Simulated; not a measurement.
# O12Cs, RPBE: a self-consistent calculation at fixed positions

Program: an electronic-structure code (development build), plane waves with its own PAW datasets. The system is an isolated atom, molecule or cluster in a periodic box.

## Input

Lengths are in Å, energies in eV and positions fractional. Keys for the starting density, mixing and convergence are left out.

```yaml
crystal:
  lattice:
    - [14.458335, 0.0, 0.0]
    - [0.0, 14.676868, 0.0]
    - [0.0, 0.0, 13.829202]
  atoms:
    - { symbol: O, position: [0.382721332, 0.430516168, 0.668696581] }
    - { symbol: O, position: [0.302923354, 0.459803704, 0.447192052] }
    - { symbol: O, position: [0.324211709, 0.617632896, 0.537594965] }
    - { symbol: O, position: [0.434637019, 0.602394312, 0.316704278] }
    - { symbol: O, position: [0.451782479, 0.298412936, 0.496242987] }
    - { symbol: O, position: [0.517641472, 0.620054539, 0.675844806] }
    - { symbol: O, position: [0.560262627, 0.392262794, 0.683295722] }
    - { symbol: O, position: [0.481170489, 0.372304432, 0.321464383] }
    - { symbol: O, position: [0.665399474, 0.386284387, 0.462896196] }
    - { symbol: Cs, position: [0.495882788, 0.501016751, 0.495790458] }
    - { symbol: O, position: [0.537879145, 0.701587064, 0.510227346] }
    - { symbol: O, position: [0.697076646, 0.535609054, 0.554053368] }
    - { symbol: O, position: [0.610036571, 0.565625708, 0.330209905] }
kpoints:
  mp_grid: { grid: [1, 1, 1], shift: [0.0, 0.0, 0.0] }
magnetization:
  spin_polarized: false
scf:
  occupations: { method: gaussian, width: 0.0164 }
  lower_state_search: "off"
hamiltonian:
  pseudopotentials: { kind: paw }
  xc: rpbe
basis:
  ecutwfc: 420
```

## Result

- Free energy: -12440.0406 eV per cell, -956.9262 eV per atom (its zero depends on the PAW datasets)
- Energy extrapolated to zero smearing: -12440.0250 eV per cell
- Valence electrons: 81
- k-points at the start of the run: 1
- Spin: not polarised

Electrons near each atom are the smooth valence density's integral over a sphere (radii in Å: O 0.95, Cs 1.40). The spheres may overlap, only waves up to 11 Å⁻¹ are summed, and the values aren't ionic charges.

| Atom | Electrons |
|---|---|
| O 1 | 5.02 |
| O 2 | 5.03 |
| O 3 | 5.03 |
| O 4 | 5.03 |
| O 5 | 5.02 |
| O 6 | 5.02 |
| O 7 | 5.02 |
| O 8 | 5.03 |
| O 9 | 5.03 |
| Cs 10 | 6.61 |
| O 11 | 5.03 |
| O 12 | 5.02 |
| O 13 | 5.03 |

Long-wave Fourier components of the smooth valence density, as its integral over the cell times exp(-iG·r), in electrons:

| h k l | d, Å | Re | Im |
|---|---|---|---|
| 0 1 0 | 14.677 | -60.8 | -0.50 |
| 1 0 0 | 14.458 | -60.8 | -1.20 |
| 0 0 1 | 13.829 | -58.5 | 0.02 |
| 1 1 0 | 10.300 | 43.7 | 1.14 |
| 1 -1 0 | 10.300 | 43.9 | 0.18 |
| 0 1 1 | 10.065 | 43.2 | 0.31 |
| 0 1 -1 | 10.065 | 42.8 | 0.05 |
| 1 0 1 | 9.994 | 41.7 | 1.13 |
| 1 0 -1 | 9.994 | 41.7 | 0.79 |
| 1 1 1 | 8.261 | -29.7 | -1.03 |
| 1 1 -1 | 8.261 | -28.8 | -0.34 |
| 1 -1 1 | 8.261 | -28.5 | -0.48 |
| 1 -1 -1 | 8.261 | -28.6 | -0.09 |
| 0 2 0 | 7.338 | 19.6 | 0.45 |

This state isn't known to be the ground state.
